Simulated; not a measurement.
# Tl6Pr2, PBE: a self-consistent calculation at fixed positions

Program: an electronic-structure code (development build), plane waves with its own PAW datasets. The cell is strained, with displaced atoms. It was generated, and needn't be a real material.

## Input

Lengths are in Å, energies in eV and positions fractional. Keys for the starting density, mixing and convergence are left out.

```yaml
crystal:
  lattice:
    - [9.594444, 0.062371, 0.01226]
    - [0.031185, 4.791356, 0.000536]
    - [0.00613, 0.000536, 4.751998]
  atoms:
    - { symbol: Tl, position: [0.998318, 0.500442, 0.51249] }
    - { symbol: Tl, position: [0.502862, 0.516731, 0.508315] }
    - { symbol: Tl, position: [0.251924, 0.000967, 0.491525] }
    - { symbol: Tl, position: [0.746676, 0.022414, 0.494243] }
    - { symbol: Tl, position: [0.242086, 0.489089, 0.955477] }
    - { symbol: Tl, position: [0.75279, 0.501015, 0.013038] }
    - { symbol: Pr, position: [0.994831, 0.000549, 0.028359] }
    - { symbol: Pr, position: [0.501135, 0.9897, 0.001976] }
kpoints:
  mp_grid: { grid: [2, 4, 4], shift: [0.5, 0.0, 0.0] }
magnetization:
  spin_polarized: false
scf:
  occupations: { method: fermi_dirac }
  lower_state_search: "off"
hamiltonian:
  pseudopotentials: { kind: paw }
  xc: pbe
basis:
  ecutwfc: 420
```

## Result

- Free energy: -82535.0376 eV per cell, -10316.8797 eV per atom (its zero depends on the PAW datasets)
- Energy extrapolated to zero smearing: -82534.5433 eV per cell
- Valence electrons: 104
- k-points at the start of the run: 16
- Spin: not polarised

Electrons near each atom are the smooth valence density's integral over a sphere (radii in Å: Tl 1.40, Pr 1.40). The spheres may overlap, only waves up to 11 Å⁻¹ are summed, and the values aren't ionic charges.

| Atom | Electrons |
|---|---|
| Tl 1 | 11.34 |
| Tl 2 | 11.34 |
| Tl 3 | 11.33 |
| Tl 4 | 11.34 |
| Tl 5 | 11.33 |
| Tl 6 | 11.34 |
| Pr 7 | 10.42 |
| Pr 8 | 10.42 |

Long-wave Fourier components of the smooth valence density, as its integral over the cell times exp(-iG·r), in electrons:

| h k l | d, Å | Re | Im |
|---|---|---|---|
| 1 0 0 | 9.594 | 0.41 | 0.83 |
| 2 0 0 | 4.797 | -1.78 | -0.50 |
| 0 1 0 | 4.791 | -1.88 | -0.44 |
| 0 0 1 | 4.752 | -2.36 | 0.61 |
| 1 1 0 | 4.309 | -0.43 | -1.59 |
| 1 -1 0 | 4.264 | -1.48 | 1.47 |
| 1 0 1 | 4.263 | 3.97 | -0.60 |
| 1 0 -1 | 4.254 | -2.38 | 1.40 |
| 2 1 0 | 3.412 | -2.67 | 3.69 |
| 2 0 1 | 3.380 | -2.11 | -0.92 |
| 0 1 1 | 3.374 | -2.39 | -4.20 |
| 0 1 -1 | 3.374 | -2.52 | 4.67 |
| 2 0 -1 | 3.372 | -2.74 | 1.11 |
| 2 -1 0 | 3.368 | -2.59 | -2.04 |

This state isn't known to be the ground state.
